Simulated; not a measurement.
# NdB6, PBE: a self-consistent calculation at fixed positions

Program: an electronic-structure code (development build), plane waves with its own PAW datasets. The cell is strained, with displaced atoms. It was generated, and needn't be a real material.

## Input

Lengths are in Å, energies in eV and positions fractional. Keys for the starting density, mixing and convergence are left out.

```yaml
crystal:
  lattice:
    - [4.242587, -0.002523, 0.0429]
    - [-0.002523, 4.159396, 0.014095]
    - [0.0429, 0.014095, 4.124516]
  atoms:
    - { symbol: Nd, position: [0.020016, 0.971268, 0.999684] }
    - { symbol: B, position: [0.16701, 0.550448, 0.531059] }
    - { symbol: B, position: [0.517146, 0.151324, 0.539655] }
    - { symbol: B, position: [0.805018, 0.513964, 0.529257] }
    - { symbol: B, position: [0.530582, 0.815218, 0.484213] }
    - { symbol: B, position: [0.523023, 0.493731, 0.203933] }
    - { symbol: B, position: [0.493164, 0.510734, 0.82033] }
kpoints:
  mp_grid: { grid: [4, 4, 5], shift: [0.5, 0.5, 0.5] }
magnetization:
  spin_polarized: false
scf:
  occupations: { method: fermi_dirac }
  lower_state_search: "off"
hamiltonian:
  pseudopotentials: { kind: paw }
  xc: pbe
basis:
  ecutwfc: 420
```

## Result

- Free energy: -8266.3098 eV per cell, -1180.9014 eV per atom (its zero depends on the PAW datasets)
- Energy extrapolated to zero smearing: -8266.0339 eV per cell
- Valence electrons: 32
- k-points at the start of the run: 40
- Spin: not polarised

Electrons near each atom are the smooth valence density's integral over a sphere (radii in Å: Nd 1.40, B 1.15). The spheres may overlap, only waves up to 11 Å⁻¹ are summed, and the values aren't ionic charges.

| Atom | Electrons |
|---|---|
| Nd 1 | 11.50 |
| B 2 | 3.23 |
| B 3 | 3.34 |
| B 4 | 3.58 |
| B 5 | 3.73 |
| B 6 | 3.32 |
| B 7 | 3.42 |

Long-wave Fourier components of the smooth valence density, as the integral over the cell of the density times exp(-iG·r), in electrons:

| h k l | d, Å | Re | Im |
|---|---|---|---|
| 1 0 0 | 4.242 | 2.66 | -0.17 |
| 0 1 0 | 4.159 | 2.90 | 2.76 |
| 0 0 1 | 4.124 | 2.51 | 0.99 |
| 1 0 1 | 2.988 | 7.19 | -1.25 |
| 1 -1 0 | 2.972 | 6.19 | -2.17 |
| 1 1 0 | 2.968 | 6.75 | 0.31 |
| 0 1 1 | 2.938 | 6.61 | 0.15 |
| 1 0 -1 | 2.927 | 6.53 | -1.45 |
| 0 1 -1 | 2.918 | 6.26 | 0.70 |
| 1 1 1 | 2.431 | 6.85 | -0.01 |
| 1 -1 1 | 2.422 | 7.18 | -1.76 |
| 1 -1 -1 | 2.400 | 6.91 | -1.05 |
| 1 1 -1 | 2.387 | 7.37 | 0.41 |
| 2 0 0 | 2.121 | 5.34 | -1.62 |

This state isn't known to be the ground state. Spin polarisation was switched off, and a magnetic state may lie much lower.
